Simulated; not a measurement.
# NaScSb2, PBE: a self-consistent calculation at fixed positions

Program: an electronic-structure code (development build), plane waves with its own PAW datasets. The cell is a known structure type with other elements put in, at an estimated volume. It was generated, and needn't be a real material.

## Input

Lengths are in Å, energies in eV and positions fractional. Keys for the starting density, mixing and convergence are left out.

```yaml
crystal:
  lattice:
    - [4.085533, 0.0, 0.0]
    - [-2.042766, 3.538176, 0.0]
    - [-2.042766, 1.179392, 7.269194]
  atoms:
    - { symbol: Na, position: [0.0, 0.0, 0.0] }
    - { symbol: Sc, position: [0.5, 0.5, 0.5] }
    - { symbol: Sb, position: [0.2401, 0.7599, 0.7203] }
    - { symbol: Sb, position: [0.7599, 0.2401, 0.2797] }
kpoints:
  mp_grid: { grid: [5, 5, 3], shift: [0.0, 0.0, 0.0] }
magnetization:
  spin_polarized: false
scf:
  occupations: { method: methfessel_paxton, width: 0.0768 }
  lower_state_search: "off"
hamiltonian:
  pseudopotentials: { kind: paw }
  xc: pbe
basis:
  ecutwfc: 420
```

## Result

- Free energy: -16592.6469 eV per cell, -4148.1617 eV per atom (its zero depends on the PAW datasets)
- Energy extrapolated to zero smearing: -16592.6472 eV per cell
- Valence electrons: 50
- k-points at the start of the run: 24
- Spin: not polarised

Electrons near each atom are the smooth valence density's integral over a sphere (radii in Å: Na 1.40, Sc 1.40, Sb 1.40). The spheres may overlap, only waves up to 11 Å⁻¹ are summed, and the values aren't ionic charges.

| Atom | Electrons |
|---|---|
| Na 1 | 8.32 |
| Sc 2 | 9.65 |
| Sb 3 | 13.19 |
| Sb 4 | 13.19 |

Long-wave Fourier components of the smooth valence density, as its integral over the cell times exp(-iG·r), in electrons:

| h k l | d, Å | Re | Im |
|---|---|---|---|
| 0 0 1 | 7.269 | -6.44 | 0.00 |
| 0 0 2 | 3.635 | -4.71 | 0.00 |
| 1 0 0 | 3.493 | 1.17 | 0.00 |
| 0 1 0 | 3.493 | 1.17 | 0.00 |
| 1 -1 -1 | 3.493 | 1.17 | 0.00 |
| 1 0 -1 | 3.365 | -5.45 | 0.00 |
| 1 -1 0 | 3.365 | -5.44 | 0.00 |
| 0 1 1 | 3.365 | -5.45 | 0.00 |
| 1 0 1 | 2.968 | 29.8 | 0.00 |
| 0 1 -1 | 2.968 | 29.8 | 0.00 |
| 1 -1 -2 | 2.968 | 29.8 | 0.00 |
| 1 0 -2 | 2.748 | 5.62 | 0.00 |
| 1 -1 1 | 2.748 | 5.61 | 0.00 |
| 0 1 2 | 2.748 | 5.62 | 0.00 |

This state isn't known to be the ground state.
